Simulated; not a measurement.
# BiCuCs2Cl6, PBE: a self-consistent calculation at fixed positions

Program: an electronic-structure code (development build), plane waves with its own PAW datasets. The cell is a known structure type with other elements put in, then strained and with its atoms displaced. It was generated, and needn't be a real material.

## Input

Lengths are in Å, energies in eV and positions fractional. Keys for the starting density, mixing and convergence are left out.

```yaml
crystal:
  lattice:
    - [0.000436, 5.32902, 5.325752]
    - [5.321952, 0.001631, 5.324557]
    - [5.324712, 5.330585, -0.001129]
  atoms:
    - { symbol: Bi, position: [0.007341, 0.997643, 0.990112] }
    - { symbol: Cu, position: [0.491617, 0.502937, 0.499511] }
    - { symbol: Cs, position: [0.749606, 0.750843, 0.753468] }
    - { symbol: Cs, position: [0.242895, 0.245229, 0.251536] }
    - { symbol: Cl, position: [0.750554, 0.747735, 0.250983] }
    - { symbol: Cl, position: [0.250916, 0.256461, 0.735532] }
    - { symbol: Cl, position: [0.255118, 0.749347, 0.734414] }
    - { symbol: Cl, position: [0.751375, 0.246932, 0.252041] }
    - { symbol: Cl, position: [0.752928, 0.245478, 0.754801] }
    - { symbol: Cl, position: [0.24851, 0.751468, 0.249166] }
kpoints:
  mp_grid: { grid: [3, 3, 3], shift: [0.0, 0.0, 0.0] }
magnetization:
  spin_polarized: false
scf:
  occupations: { method: fermi_dirac }
  lower_state_search: "off"
hamiltonian:
  pseudopotentials: { kind: paw }
  xc: pbe
basis:
  ecutwfc: 420
```

## Result

- Free energy: -36853.1969 eV per cell, -3685.3197 eV per atom (its zero depends on the PAW datasets)
- Energy extrapolated to zero smearing: -36853.1965 eV per cell
- Valence electrons: 94
- k-points at the start of the run: 14
- Spin: not polarised

Electrons near each atom are the smooth valence density's integral over a sphere (radii in Å: Bi 1.40, Cu 1.40, Cs 1.40, Cl 1.28). The spheres may overlap, only waves up to 11 Å⁻¹ are summed, and the values aren't ionic charges.

| Atom | Electrons |
|---|---|
| Bi 1 | 12.62 |
| Cu 2 | 18.06 |
| Cs 3 | 6.69 |
| Cs 4 | 6.69 |
| Cl 5 | 6.20 |
| Cl 6 | 6.22 |
| Cl 7 | 6.22 |
| Cl 8 | 6.20 |
| Cl 9 | 6.22 |
| Cl 10 | 6.22 |

Long-wave Fourier components of the smooth valence density, as its integral over the cell times exp(-iG·r), in electrons:

| h k l | d, Å | Re | Im |
|---|---|---|---|
| 0 0 1 | 6.152 | -6.25 | 0.61 |
| 1 1 1 | 6.150 | -5.89 | -0.31 |
| 1 0 0 | 6.150 | -4.96 | -1.46 |
| 0 1 0 | 6.148 | -5.04 | 0.52 |
| 1 0 1 | 5.329 | 28.0 | 1.93 |
| 1 1 0 | 5.326 | 28.1 | -0.05 |
| 0 1 1 | 5.323 | 28.1 | 0.35 |
| 1 1 2 | 3.767 | 24.7 | 1.66 |
| 2 1 1 | 3.767 | 24.7 | 1.71 |
| 0 1 -1 | 3.767 | 24.8 | -0.52 |
| 1 0 -1 | 3.766 | 24.8 | 1.18 |
| 1 -1 0 | 3.765 | 24.7 | 1.15 |
| 1 2 1 | 3.764 | 24.8 | 0.51 |
| 1 0 2 | 3.214 | -8.73 | -0.32 |

This state isn't known to be the ground state.
